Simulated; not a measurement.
# Fe2Cl6, BLYP +U: a self-consistent calculation at fixed positions

Program: an electronic-structure code (development build), plane waves with its own PAW datasets. The cell is a known structure type with other elements put in, then strained and with its atoms displaced. It was generated, and needn't be a real material.

## Input

Lengths are in Å, energies in eV and positions fractional. Keys for the starting density, mixing and convergence are left out.

```yaml
crystal:
  lattice:
    - [3.530156, 6.166824, -0.007892]
    - [-3.551969, 6.179418, -0.004977]
    - [-0.001655, -0.004216, 4.049787]
  atoms:
    - { symbol: Fe, position: [0.3192, 0.316225, 0.222376], spin: 4, spin_axis: [-0.00041, -0.00104, 1.0] }
    - { symbol: Fe, position: [0.645313, 0.651997, 0.741436], spin: -4, spin_axis: [-0.00041, -0.00104, 1.0] }
    - { symbol: Cl, position: [0.411107, 0.899761, 0.287785] }
    - { symbol: Cl, position: [0.075285, 0.328732, 0.783934] }
    - { symbol: Cl, position: [0.70363, 0.423761, 0.249338] }
    - { symbol: Cl, position: [0.627923, 0.041933, 0.722406] }
    - { symbol: Cl, position: [0.938251, 0.693686, 0.295472] }
    - { symbol: Cl, position: [0.342989, 0.565898, 0.793705] }
kpoints:
  mp_grid: { grid: [3, 3, 5], shift: [0.0, 0.5, 0.5] }
magnetization:
  noncollinear: true
  spin_orbit: false
scf:
  occupations: { method: fermi_dirac }
hamiltonian:
  pseudopotentials: { kind: paw }
  xc: blyp
  hubbard:
    projectors: all-electron-ortho-atomic
    sites: [{ species: Fe, l: d, u: 2.41, j: 0.6 }]
total_charge: 1
basis:
  ecutwfc: 420
```

## Result

- Free energy: -15488.5715 eV per cell, -1936.0714 eV per atom (its zero depends on the PAW datasets)
- Energy extrapolated to zero smearing: -15488.4636 eV per cell
- Valence electrons: 73
- k-points at the start of the run: 45
- Spin: spinor wavefunctions
- Total spin moment of the cell: about (0.0, 0.0, -0.4) μB

Electrons near each atom are the smooth valence density's integral over a sphere (radii in Å: Fe 1.40, Cl 1.28). The spheres may overlap, only waves up to 11 Å⁻¹ are summed, and the values aren't ionic charges. The spin moments are the program's own, under a smooth weight round each atom that overlaps its neighbours', so an atom can show some of a neighbour's spin and they needn't add up to the total.

| Atom | Electrons | Spin moment (x, y, z), μB |
|---|---|---|
| Fe 1 | 14.59 | 0.00, 0.00, 3.64 |
| Fe 2 | 14.73 | 0.00, 0.00, -3.68 |
| Cl 3 | 6.09 | 0.00, 0.00, -0.13 |
| Cl 4 | 6.09 | 0.00, 0.00, 0.09 |
| Cl 5 | 6.12 | 0.00, 0.00, -0.22 |
| Cl 6 | 6.02 | 0.00, 0.00, -0.03 |
| Cl 7 | 6.00 | 0.00, 0.00, -0.01 |
| Cl 8 | 6.09 | 0.00, 0.00, -0.02 |

Eigenvalues of the Hubbard occupation matrices (spin and orbital together):

- Fe 1 3d: 0.07 0.13 0.19 0.33 0.42 0.99 0.99 1.00 1.00 1.00
- Fe 2 3d: 0.10 0.15 0.19 0.32 0.35 0.99 0.99 1.00 1.00 1.00

Long-wave Fourier components of the smooth valence density, as its integral over the cell times exp(-iG·r), in electrons:

| h k l | d, Å | Re | Im |
|---|---|---|---|
| 1 1 0 | 6.173 | -18.3 | -3.26 |
| 0 1 0 | 6.153 | -18.9 | 0.58 |
| 1 0 0 | 6.134 | -17.9 | -0.26 |
| 0 0 1 | 4.050 | 0.58 | 0.14 |
| 1 2 0 | 3.564 | 12.6 | 8.55 |
| 2 1 0 | 3.553 | 15.0 | 8.58 |
| 1 -1 0 | 3.541 | 16.3 | 2.76 |
| 1 1 -1 | 3.389 | -12.5 | -1.88 |
| 0 1 -1 | 3.383 | 10.3 | -2.23 |
| 1 1 1 | 3.383 | 13.5 | 5.32 |
| 1 0 -1 | 3.382 | 14.4 | -1.26 |
| 0 1 1 | 3.382 | -16.2 | -6.10 |
| 1 0 1 | 3.377 | -14.5 | -6.91 |
| 2 2 0 | 3.087 | -12.9 | -5.98 |

This state isn't known to be the ground state.
